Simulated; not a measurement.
# FeSi2Au2, PBE with spin-orbit coupling: a self-consistent calculation at fixed positions

Program: an electronic-structure code (development build), plane waves with its own PAW datasets. The cell is a crystal's, with a point defect. It was generated, and needn't be a real material.

## Input

Lengths are in Å, energies in eV and positions fractional. Keys for the starting density, mixing and convergence are left out.

```yaml
crystal:
  lattice:
    - [-0.043002, 3.875804, -0.074173]
    - [3.889016, -0.043002, -0.071246]
    - [2.008347, 2.005247, -4.776089]
  atoms:
    - { symbol: Fe, position: [0.005092, 0.009196, 0.990858], spin: 4, spin_axis: [0.36149, 0.36094, -0.85968] }
    - { symbol: Si, position: [0.382401, 0.37118, 0.23357] }
    - { symbol: Si, position: [0.623807, 0.60251, 0.776353] }
    - { symbol: Au, position: [0.719164, 0.246983, 0.524384] }
    - { symbol: Au, position: [0.257007, 0.74149, 0.505127] }
kpoints:
  mp_grid: { grid: [5, 5, 4], shift: [0.5, 0.0, 0.0] }
magnetization:
  noncollinear: true
  spin_orbit: true
scf:
  occupations: { method: fermi_dirac }
hamiltonian:
  pseudopotentials: { kind: paw_fr }
  xc: pbe
basis:
  ecutwfc: 420
```

## Result

- Free energy: -32122.0566 eV per cell, -6424.4113 eV per atom (its zero depends on the PAW datasets)
- Energy extrapolated to zero smearing: -32121.9965 eV per cell
- Valence electrons: 62
- k-points at the start of the run: 100
- Spin: spinor wavefunctions
- Total spin moment of the cell: about (2.3, 1.8, 0.0) μB

Electrons near each atom are the smooth valence density's integral over a sphere (radii in Å: Fe 1.40, Si 1.40, Au 1.40). The spheres may overlap, only waves up to 11 Å⁻¹ are summed, and the values aren't ionic charges. The spin moments are the program's own, under a smooth weight round each atom that overlaps its neighbours', so an atom can show some of a neighbour's spin and they needn't add up to the total.

| Atom | Electrons | Spin moment (x, y, z), μB |
|---|---|---|
| Fe 1 | 15.19 | 2.08, 1.66, -0.04 |
| Si 2 | 4.31 | 0.01, 0.01, 0.00 |
| Si 3 | 4.54 | 0.02, 0.01, 0.00 |
| Au 4 | 18.56 | 0.02, 0.01, 0.00 |
| Au 5 | 18.57 | 0.02, 0.01, 0.00 |

Long-wave Fourier components of the smooth valence density, as its integral over the cell times exp(-iG·r), in electrons:

| h k l | d, Å | Re | Im |
|---|---|---|---|
| 0 0 1 | 4.698 | -16.1 | 3.62 |
| 0 1 1 | 3.639 | 12.0 | -0.26 |
| 1 0 1 | 3.631 | 11.4 | 0.43 |
| 0 1 0 | 3.545 | 9.50 | -0.95 |
| 1 0 0 | 3.533 | 6.89 | -0.59 |
| 1 -1 0 | 2.776 | -8.87 | -0.75 |
| 1 1 1 | 2.712 | -8.86 | -0.69 |
| 0 1 2 | 2.484 | 7.99 | 0.99 |
| 1 0 2 | 2.483 | 10.6 | 0.80 |
| 1 1 2 | 2.405 | 28.4 | -1.12 |
| 0 1 -1 | 2.396 | 9.36 | -1.19 |
| 1 -1 1 | 2.391 | 28.1 | -0.15 |
| 1 0 -1 | 2.391 | 13.4 | -0.34 |
| 1 -1 -1 | 2.389 | 27.6 | 2.04 |

This state isn't known to be the ground state.
